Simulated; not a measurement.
# SC2OH4, B3LYP: a self-consistent calculation at fixed positions

Program: an electronic-structure code (development build), plane waves with its own PAW datasets. The system is an isolated atom, molecule or cluster in a periodic box.

## Input

Lengths are in Å, energies in eV and positions fractional. Keys for the starting density, mixing and convergence are left out.

```yaml
crystal:
  lattice:
    - [11.940626, 0.0, 0.0]
    - [0.0, 10.458459, 0.0]
    - [0.0, 0.0, 9.67111]
  atoms:
    - { symbol: S, position: [0.676448925, 0.508784932, 0.441718273] }
    - { symbol: C, position: [0.568979319, 0.458314352, 0.514730901] }
    - { symbol: C, position: [0.461815157, 0.539299587, 0.502305426] }
    - { symbol: O, position: [0.371923603, 0.48040597, 0.582388672] }
    - { symbol: H, position: [0.56361671, 0.369404558, 0.564988929] }
    - { symbol: H, position: [0.47591913, 0.630595442, 0.553337161] }
    - { symbol: H, position: [0.440153673, 0.557167858, 0.399478674] }
    - { symbol: H, position: [0.323551075, 0.540030583, 0.600521326] }
kpoints:
  mp_grid: { grid: [1, 1, 1], shift: [0, 0, 0] }
magnetization:
  spin_polarized: false
scf:
  occupations: { method: cold, width: 0.0542 }
hamiltonian:
  pseudopotentials: { kind: paw }
  xc: b3lyp
basis:
  ecutwfc: 420
```

## Result

- Free energy: -2043.1454 eV per cell, -255.3932 eV per atom (its zero depends on the PAW datasets)
- Valence electrons: 24
- k-points at the start of the run: 1
- Spin: not polarised

Electrons near each atom are the smooth valence density's integral over a sphere (radii in Å: S 1.32, C 1.06, O 0.95, H 0.66). The spheres may overlap, only waves up to 11 Å⁻¹ are summed, and the values aren't ionic charges.

| Atom | Electrons |
|---|---|
| S 1 | 5.74 |
| C 2 | 4.49 |
| C 3 | 4.73 |
| O 4 | 6.05 |
| H 5 | 0.92 |
| H 6 | 0.89 |
| H 7 | 0.95 |
| H 8 | 1.36 |

Long-wave Fourier components of the smooth valence density, as its integral over the cell times exp(-iG·r), in electrons:

| h k l | d, Å | Re | Im |
|---|---|---|---|
| 1 0 0 | 11.941 | -17.0 | 0.65 |
| 0 1 0 | 10.459 | -21.9 | -0.03 |
| 0 0 1 | 9.671 | -21.1 | 1.95 |
| 1 1 0 | 7.867 | 15.8 | -0.46 |
| 1 -1 0 | 7.867 | 15.0 | -0.27 |
| 1 0 1 | 7.515 | 18.9 | -2.64 |
| 1 0 -1 | 7.515 | 11.2 | 1.06 |
| 0 1 1 | 7.101 | 19.9 | -1.75 |
| 0 1 -1 | 7.101 | 18.5 | 1.82 |
| 1 1 1 | 6.103 | -18.2 | 2.29 |
| 1 1 -1 | 6.103 | -9.85 | -1.03 |
| 1 -1 1 | 6.103 | -16.4 | 2.11 |
| 1 -1 -1 | 6.103 | -10.1 | -1.21 |
| 2 0 0 | 5.970 | 3.62 | 1.62 |

This state isn't known to be the ground state.
